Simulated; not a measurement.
# ErB6, PBE: a self-consistent calculation at fixed positions

Program: an electronic-structure code (development build), plane waves with its own PAW datasets. The cell matches entry 5910118 of the Crystallography Open Database, at 1.012 times its volume per atom.

## Input

Lengths are in Å, energies in eV and positions fractional. Keys for the starting density, mixing and convergence are left out.

```yaml
crystal:
  lattice:
    - [4.11832289, 0.0, 0.0]
    - [0.0, 4.11832289, 0.0]
    - [0.0, 0.0, 4.11832289]
  atoms:
    - { symbol: Er, position: [0.0, 0.0, 0.0], spin: 3.0 }
    - { symbol: B, position: [0.5, 0.5, 0.207], spin: 0.0 }
    - { symbol: B, position: [0.5, 0.5, 0.793], spin: 0.0 }
    - { symbol: B, position: [0.207, 0.5, 0.5], spin: 0.0 }
    - { symbol: B, position: [0.793, 0.5, 0.5], spin: 0.0 }
    - { symbol: B, position: [0.5, 0.207, 0.5], spin: 0.0 }
    - { symbol: B, position: [0.5, 0.793, 0.5], spin: 0.0 }
kpoints:
  mp_grid: { grid: [5, 5, 5], shift: [0.0, 0.0, 0.0] }
magnetization:
  spin_polarized: true
scf:
  occupations: { method: fermi_dirac, width: 0.0263 }
hamiltonian:
  pseudopotentials: { kind: paw }
  xc: pbe
basis:
  ecutwfc: 420
```

## Result

- Free energy: -13025.5490 eV per cell, -1860.7927 eV per atom (its zero depends on the PAW datasets)
- Energy extrapolated to zero smearing: -13025.5360 eV per cell
- Valence electrons: 40
- k-points at the start of the run: 63 (the crystal's symmetry wasn't imposed)
- Spin: collinear
- Total spin moment of the cell: about 2.5 μB

Electrons near each atom are the smooth valence density's integral over a sphere (radii in Å: Er 1.40, B 1.15). The spheres may overlap, only waves up to 11 Å⁻¹ are summed, and the values aren't ionic charges. The spin moments are the program's own, from other spheres that don't overlap.

| Atom | Electrons | Spin moment, μB |
|---|---|---|
| Er 1 | 19.82 | 2.42 |
| B 2 | 3.70 | 0.00 |
| B 3 | 3.70 | 0.00 |
| B 4 | 3.70 | 0.00 |
| B 5 | 3.70 | 0.00 |
| B 6 | 3.70 | 0.00 |
| B 7 | 3.70 | 0.00 |

Long-wave Fourier components of the smooth valence density, as its integral over the cell times exp(-iG·r), in electrons:

| h k l | d, Å | Re | Im |
|---|---|---|---|
| 0 0 1 | 4.118 | 10.0 | 0.00 |
| 0 1 0 | 4.118 | 10.0 | 0.00 |
| 1 0 0 | 4.118 | 10.0 | 0.00 |
| 0 1 1 | 2.912 | 15.5 | 0.00 |
| 0 1 -1 | 2.912 | 15.5 | 0.00 |
| 1 0 1 | 2.912 | 15.5 | 0.00 |
| 1 0 -1 | 2.912 | 15.5 | 0.00 |
| 1 1 0 | 2.912 | 15.5 | 0.00 |
| 1 -1 0 | 2.912 | 15.5 | 0.00 |
| 1 1 1 | 2.378 | 13.7 | 0.00 |
| 1 1 -1 | 2.378 | 13.7 | 0.00 |
| 1 -1 1 | 2.378 | 13.7 | 0.00 |
| 1 -1 -1 | 2.378 | 13.7 | 0.00 |
| 0 0 2 | 2.059 | 12.0 | 0.00 |

This state isn't known to be the ground state. An open f shell has many self-consistent states, and a run often ends in a higher one.
